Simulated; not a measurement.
# Ru8, a composed functional: a self-consistent calculation at fixed positions

Program: an electronic-structure code (development build), plane waves with its own PAW datasets. The cell is strained, with displaced atoms. It was generated, and needn't be a real material.

## Input

Lengths are in Å, energies in eV and positions fractional. Keys for the starting density, mixing and convergence are left out.

```yaml
crystal:
  lattice:
    - [5.374204, -0.008289, -0.020611]
    - [-2.69427, 4.719294, 0.039849]
    - [-0.016319, 0.02701, 4.397423]
  atoms:
    - { symbol: Ru, position: [0.166872, 0.339963, 0.258477] }
    - { symbol: Ru, position: [0.168513, 0.828822, 0.25786] }
    - { symbol: Ru, position: [0.676132, 0.836039, 0.253184] }
    - { symbol: Ru, position: [0.669246, 0.339157, 0.250602] }
    - { symbol: Ru, position: [0.338918, 0.668324, 0.743133] }
    - { symbol: Ru, position: [0.332454, 0.15983, 0.759951] }
    - { symbol: Ru, position: [0.831861, 0.16032, 0.74937] }
    - { symbol: Ru, position: [0.832772, 0.666867, 0.756151] }
kpoints:
  mp_grid: { grid: [4, 4, 4], shift: [0.5, 0.0, 0.0] }
magnetization:
  spin_polarized: false
scf:
  occupations: { method: fermi_dirac, width: 0.0553 }
  lower_state_search: "off"
hamiltonian:
  pseudopotentials: { kind: paw }
  xc: { exchange: r2scan, correlation: pbesol }
basis:
  ecutwfc: 500
```

## Result

- Free energy: -47186.0817 eV per cell, -5898.2602 eV per atom (its zero depends on the PAW datasets)
- Energy extrapolated to zero smearing: -47186.0362 eV per cell
- Valence electrons: 128
- k-points at the start of the run: 32
- Spin: not polarised

Electrons near each atom are the smooth valence density's integral over a sphere (radii in Å: Ru 1.40). The spheres may overlap, only waves up to 11 Å⁻¹ are summed, and the values aren't ionic charges.

| Atom | Electrons |
|---|---|
| Ru 1 | 15.35 |
| Ru 2 | 15.37 |
| Ru 3 | 15.38 |
| Ru 4 | 15.36 |
| Ru 5 | 15.38 |
| Ru 6 | 15.34 |
| Ru 7 | 15.36 |
| Ru 8 | 15.38 |

Long-wave Fourier components of the smooth valence density, as its integral over the cell times exp(-iG·r), in electrons:

| h k l | d, Å | Re | Im |
|---|---|---|---|
| 0 1 0 | 4.715 | 0.05 | 1.21 |
| 1 -1 0 | 4.675 | 0.05 | 0.25 |
| 1 0 0 | 4.663 | 0.24 | 0.66 |
| 0 0 1 | 4.397 | -0.91 | -0.01 |
| 0 1 1 | 3.236 | 0.28 | 0.95 |
| 1 -1 -1 | 3.223 | 0.71 | -1.90 |
| 1 0 -1 | 3.200 | -0.40 | 1.75 |
| 1 0 1 | 3.199 | -0.23 | -0.09 |
| 0 1 -1 | 3.196 | 0.34 | -2.30 |
| 1 -1 1 | 3.183 | 0.60 | -1.17 |
| 1 -2 0 | 2.717 | 0.03 | -0.11 |
| 1 1 0 | 2.710 | 0.01 | 0.32 |
| 2 -1 0 | 2.687 | 0.04 | 1.72 |
| 0 2 0 | 2.357 | -27.6 | -0.04 |

This state isn't known to be the ground state.
